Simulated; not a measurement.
# Si2DyAg2, r2SCAN: a self-consistent calculation at fixed positions

Program: an electronic-structure code (development build), plane waves with its own PAW datasets. The cell is a known structure type with other elements put in, then strained and with its atoms displaced. It was generated, and needn't be a real material.

## Input

Lengths are in Å, energies in eV and positions fractional. Keys for the starting density, mixing and convergence are left out.

```yaml
crystal:
  lattice:
    - [4.231737, 0.008323, 0.079634]
    - [-2.10866, 3.665598, 0.025927]
    - [0.124998, 0.11916, 6.837137]
  atoms:
    - { symbol: Si, position: [0.359051, 0.71661, 0.270498] }
    - { symbol: Si, position: [0.665867, 0.314894, 0.774476] }
    - { symbol: Dy, position: [0.05578, 0.057204, 0.001149] }
    - { symbol: Ag, position: [0.303823, 0.719646, 0.655564] }
    - { symbol: Ag, position: [0.774955, 0.310866, 0.35644] }
kpoints:
  mp_grid: { grid: [5, 5, 3], shift: [0.0, 0.0, 0.0] }
magnetization:
  spin_polarized: false
scf:
  occupations: { method: gaussian, width: 0.0175 }
  lower_state_search: standard
hamiltonian:
  pseudopotentials: { kind: paw }
  xc: r2scan
basis:
  ecutwfc: 500
```

## Result

- Free energy: -27098.6344 eV per cell, -5419.7269 eV per atom (its zero depends on the PAW datasets)
- Energy extrapolated to zero smearing: -27098.6333 eV per cell
- Valence electrons: 66
- k-points at the start of the run: 38
- Spin: not polarised

Electrons near each atom are the smooth valence density's integral over a sphere (radii in Å: Si 1.40, Dy 1.40, Ag 1.40). The spheres may overlap, only waves up to 11 Å⁻¹ are summed, and the values aren't ionic charges.

| Atom | Electrons |
|---|---|
| Si 1 | 3.52 |
| Si 2 | 3.41 |
| Dy 3 | 17.85 |
| Ag 4 | 18.24 |
| Ag 5 | 18.32 |

Long-wave Fourier components of the smooth valence density, as its integral over the cell times exp(-iG·r), in electrons:

| h k l | d, Å | Re | Im |
|---|---|---|---|
| 0 0 1 | 6.830 | -2.55 | 0.65 |
| 1 0 0 | 3.669 | 8.97 | -4.16 |
| 0 1 0 | 3.668 | 4.35 | -4.20 |
| 1 -1 0 | 3.659 | -14.0 | 4.10 |
| 0 0 2 | 3.415 | 2.56 | 1.28 |
| 1 0 1 | 3.301 | 32.4 | -10.7 |
| 0 1 1 | 3.280 | -1.25 | -3.25 |
| 1 -1 1 | 3.245 | 21.8 | -1.48 |
| 1 -1 -1 | 3.207 | 33.2 | -2.69 |
| 0 1 -1 | 3.185 | 34.5 | -6.12 |
| 1 0 -1 | 3.167 | -5.14 | -0.12 |
| 1 0 2 | 2.564 | -8.29 | 2.25 |
| 0 1 2 | 2.545 | 32.4 | -7.91 |
| 1 -1 2 | 2.515 | 25.1 | -3.37 |

This state isn't known to be the ground state.
